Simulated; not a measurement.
# Ge4Rh8, RPBE: a self-consistent calculation at fixed positions

Program: an electronic-structure code (development build), plane waves with its own PAW datasets. The cell matches entry 9009208 of the Crystallography Open Database, at 1.009 times its volume per atom.

## Input

Lengths are in Å, energies in eV and positions fractional. Keys for the starting density, mixing and convergence are left out.

```yaml
crystal:
  lattice:
    - [7.59277516, 0.0, 0.0]
    - [0.0, 5.45636683, 0.0]
    - [0.0, 0.0, 4.01203443]
  atoms:
    - { symbol: Ge, position: [0.605, 0.713, 0.25] }
    - { symbol: Ge, position: [0.395, 0.287, 0.75] }
    - { symbol: Ge, position: [0.105, 0.787, 0.75] }
    - { symbol: Ge, position: [0.895, 0.213, 0.25] }
    - { symbol: Rh, position: [0.207, 0.029, 0.25] }
    - { symbol: Rh, position: [0.793, 0.971, 0.75] }
    - { symbol: Rh, position: [0.707, 0.471, 0.75] }
    - { symbol: Rh, position: [0.293, 0.529, 0.25] }
    - { symbol: Rh, position: [0.571, 0.163, 0.25] }
    - { symbol: Rh, position: [0.429, 0.837, 0.75] }
    - { symbol: Rh, position: [0.071, 0.337, 0.75] }
    - { symbol: Rh, position: [0.929, 0.663, 0.25] }
kpoints:
  mp_grid: { grid: [3, 4, 5], shift: [0.5, 0.0, 0.5] }
magnetization:
  spin_polarized: false
scf:
  occupations: { method: fermi_dirac }
  lower_state_search: "off"
hamiltonian:
  pseudopotentials: { kind: paw }
  xc: rpbe
basis:
  ecutwfc: 420
```

## Result

- Free energy: -68491.0357 eV per cell, -5707.5863 eV per atom (its zero depends on the PAW datasets)
- Energy extrapolated to zero smearing: -68490.8933 eV per cell
- Valence electrons: 192
- k-points at the start of the run: 18
- Spin: not polarised

Electrons near each atom are the smooth valence density's integral over a sphere (radii in Å: Ge 1.40, Rh 1.40). The spheres may overlap, only waves up to 11 Å⁻¹ are summed, and the values aren't ionic charges.

| Atom | Electrons |
|---|---|
| Ge 1 | 13.47 |
| Ge 2 | 13.47 |
| Ge 3 | 13.47 |
| Ge 4 | 13.47 |
| Rh 5 | 16.41 |
| Rh 6 | 16.41 |
| Rh 7 | 16.41 |
| Rh 8 | 16.41 |
| Rh 9 | 16.54 |
| Rh 10 | 16.54 |
| Rh 11 | 16.54 |
| Rh 12 | 16.54 |

Long-wave Fourier components of the smooth valence density, as its integral over the cell times exp(-iG·r), in electrons:

| h k l | d, Å | Re | Im |
|---|---|---|---|
| 1 1 0 | 4.431 | -2.87 | 0.00 |
| 1 -1 0 | 4.431 | -2.87 | 0.00 |
| 2 0 0 | 3.796 | -0.76 | 0.00 |
| 2 1 0 | 3.116 | 3.54 | 0.00 |
| 2 -1 0 | 3.116 | -3.54 | 0.00 |
| 1 1 1 | 2.974 | 1.21 | 0.00 |
| 1 1 -1 | 2.974 | -1.21 | 0.00 |
| 1 -1 1 | 2.974 | -1.21 | 0.00 |
| 1 -1 -1 | 2.974 | 1.21 | 0.00 |
| 0 2 0 | 2.728 | -13.8 | 0.00 |
| 1 2 0 | 2.567 | 11.2 | 0.00 |
| 1 -2 0 | 2.567 | -11.2 | 0.00 |
| 2 1 1 | 2.461 | -24.6 | 0.00 |
| 2 1 -1 | 2.461 | 24.6 | 0.00 |

This state isn't known to be the ground state.
